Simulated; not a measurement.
# Nb2Bi2Rb2, r2SCAN: a self-consistent calculation at fixed positions

Program: an electronic-structure code (development build), plane waves with its own PAW datasets. The cell is a known structure type with other elements put in, at an estimated volume. It was generated, and needn't be a real material.

## Input

Lengths are in Å, energies in eV and positions fractional. Keys for the starting density, mixing and convergence are left out.

```yaml
crystal:
  lattice:
    - [0.0, 0.0, 5.641118]
    - [4.050934, 0.0, 0.0]
    - [2.025467, 7.213751, -2.820559]
  atoms:
    - { symbol: Nb, position: [0.6188, 0.8812, 0.2376] }
    - { symbol: Nb, position: [0.3812, 0.1188, 0.7624] }
    - { symbol: Bi, position: [0.221, 0.5, 0.0] }
    - { symbol: Bi, position: [0.779, 0.5, 0.0] }
    - { symbol: Rb, position: [0.211, 0.789, 0.422] }
    - { symbol: Rb, position: [0.789, 0.211, 0.578] }
kpoints:
  mp_grid: { grid: [4, 5, 3], shift: [0.0, 0.0, 0.5] }
magnetization:
  spin_polarized: false
scf:
  occupations: { method: fermi_dirac, width: 0.0211 }
  lower_state_search: "off"
hamiltonian:
  pseudopotentials: { kind: paw }
  xc: r2scan
basis:
  ecutwfc: 500
```

## Result

- Free energy: -40495.7029 eV per cell, -6749.2838 eV per atom (its zero depends on the PAW datasets)
- Energy extrapolated to zero smearing: -40495.6955 eV per cell
- Valence electrons: 74
- k-points at the start of the run: 31
- Spin: not polarised

Electrons near each atom are the smooth valence density's integral over a sphere (radii in Å: Nb 1.40, Bi 1.40, Rb 1.40). The spheres may overlap, only waves up to 11 Å⁻¹ are summed, and the values aren't ionic charges.

| Atom | Electrons |
|---|---|
| Nb 1 | 11.20 |
| Nb 2 | 11.20 |
| Bi 3 | 13.12 |
| Bi 4 | 13.12 |
| Rb 5 | 7.60 |
| Rb 6 | 7.60 |

Long-wave Fourier components of the smooth valence density, as its integral over the cell times exp(-iG·r), in electrons:

| h k l | d, Å | Re | Im |
|---|---|---|---|
| 0 0 1 | 7.214 | 14.9 | 0.00 |
| 1 0 0 | 5.254 | -7.60 | 0.00 |
| 1 0 -1 | 5.254 | -7.60 | 0.00 |
| 0 1 0 | 3.900 | -4.63 | 0.00 |
| 0 1 1 | 3.900 | -4.64 | 0.00 |
| 1 0 1 | 3.660 | 6.65 | 0.00 |
| 1 0 -2 | 3.660 | 6.65 | 0.00 |
| 0 0 2 | 3.607 | 8.35 | 0.00 |
| 1 1 0 | 3.290 | -8.82 | 0.00 |
| 1 -1 -1 | 3.290 | -8.80 | 0.00 |
| 0 1 2 | 3.098 | -30.6 | 0.00 |
| 0 1 -1 | 3.098 | -30.6 | 0.00 |
| 1 1 1 | 2.994 | -11.2 | 0.00 |
| 1 1 -1 | 2.994 | -11.2 | 0.00 |

This state isn't known to be the ground state.
